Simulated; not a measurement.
# Sc2B2O8Ge2, PBE: a self-consistent calculation at fixed positions

Program: an electronic-structure code (development build), plane waves with its own PAW datasets. The cell is a slab in vacuum. It was generated, and needn't be a real material.

## Input

Lengths are in Å, energies in eV and positions fractional. Keys for the starting density, mixing and convergence are left out.

```yaml
crystal:
  lattice:
    - [4.626919, 0.0, 0.0]
    - [2.625391, 7.991631, 0.0]
    - [0.0, 0.0, 20.5548625]
  atoms:
    - { symbol: Sc, position: [0.760377, 0.849565, 0.47671966] }
    - { symbol: Sc, position: [0.980533, 0.342291, 0.58647254] }
    - { symbol: B, position: [0.881677, 0.491663, 0.44925653] }
    - { symbol: B, position: [0.128075, 0.986054, 0.55352318] }
    - { symbol: O, position: [0.420948, 0.684169, 0.45837564] }
    - { symbol: O, position: [0.748049, 0.159369, 0.55893375] }
    - { symbol: O, position: [0.717662, 0.256553, 0.44097152] }
    - { symbol: O, position: [0.007825, 0.728703, 0.55485061] }
    - { symbol: O, position: [0.011094, 0.939968, 0.41352746] }
    - { symbol: O, position: [0.271599, 0.434035, 0.51008792] }
    - { symbol: O, position: [0.346034, 0.104447, 0.4798094] }
    - { symbol: O, position: [0.660721, 0.560206, 0.5864627] }
    - { symbol: Ge, position: [0.058622, 0.119966, 0.42027283] }
    - { symbol: Ge, position: [0.346938, 0.613245, 0.52838827] }
kpoints:
  mp_grid: { grid: [4, 3, 1], shift: [0.0, 0.0, 0.0] }
magnetization:
  spin_polarized: false
scf:
  occupations: { method: cold, width: 0.0111 }
  lower_state_search: "off"
hamiltonian:
  pseudopotentials: { kind: paw }
  xc: pbe
efield:
  axis: 3
  dipole_correction: true
basis:
  ecutwfc: 420
```

## Result

- Free energy: -17702.3102 eV per cell, -1264.4507 eV per atom (its zero depends on the PAW datasets)
- Energy extrapolated to zero smearing: -17702.3102 eV per cell
- Valence electrons: 104
- k-points at the start of the run: 7
- Spin: not polarised

Electrons near each atom are the smooth valence density's integral over a sphere (radii in Å: Sc 1.40, B 1.15, O 0.95, Ge 1.40). The spheres may overlap, only waves up to 11 Å⁻¹ are summed, and the values aren't ionic charges.

| Atom | Electrons |
|---|---|
| Sc 1 | 9.53 |
| Sc 2 | 9.51 |
| B 3 | 1.96 |
| B 4 | 2.10 |
| O 5 | 5.76 |
| O 6 | 5.44 |
| O 7 | 5.57 |
| O 8 | 5.78 |
| O 9 | 5.85 |
| O 10 | 5.70 |
| O 11 | 5.58 |
| O 12 | 5.67 |
| Ge 13 | 15.03 |
| Ge 14 | 15.87 |

Long-wave Fourier components of the smooth valence density, as its integral over the cell times exp(-iG·r), in electrons:

| h k l | d, Å | Re | Im |
|---|---|---|---|
| 0 0 1 | 20.555 | -96.0 | -0.11 |
| 0 0 2 | 10.277 | 74.2 | 0.35 |
| 0 1 0 | 7.992 | -0.91 | -1.51 |
| 0 1 1 | 7.449 | -0.55 | -12.8 |
| 0 1 -1 | 7.449 | 3.23 | 12.9 |
| 0 0 3 | 6.852 | -44.9 | -0.74 |
| 0 1 2 | 6.309 | 1.10 | 26.0 |
| 0 1 -2 | 6.309 | -6.11 | -18.2 |
| 0 1 3 | 5.202 | -0.86 | -34.3 |
| 0 1 -3 | 5.202 | 9.02 | 16.6 |
| 0 0 4 | 5.139 | 15.9 | 1.10 |
| 1 1 0 | 4.488 | 19.6 | -6.23 |
| 1 0 0 | 4.396 | 13.2 | -2.13 |
| 1 1 1 | 4.385 | -18.8 | 0.28 |

This state isn't known to be the ground state.
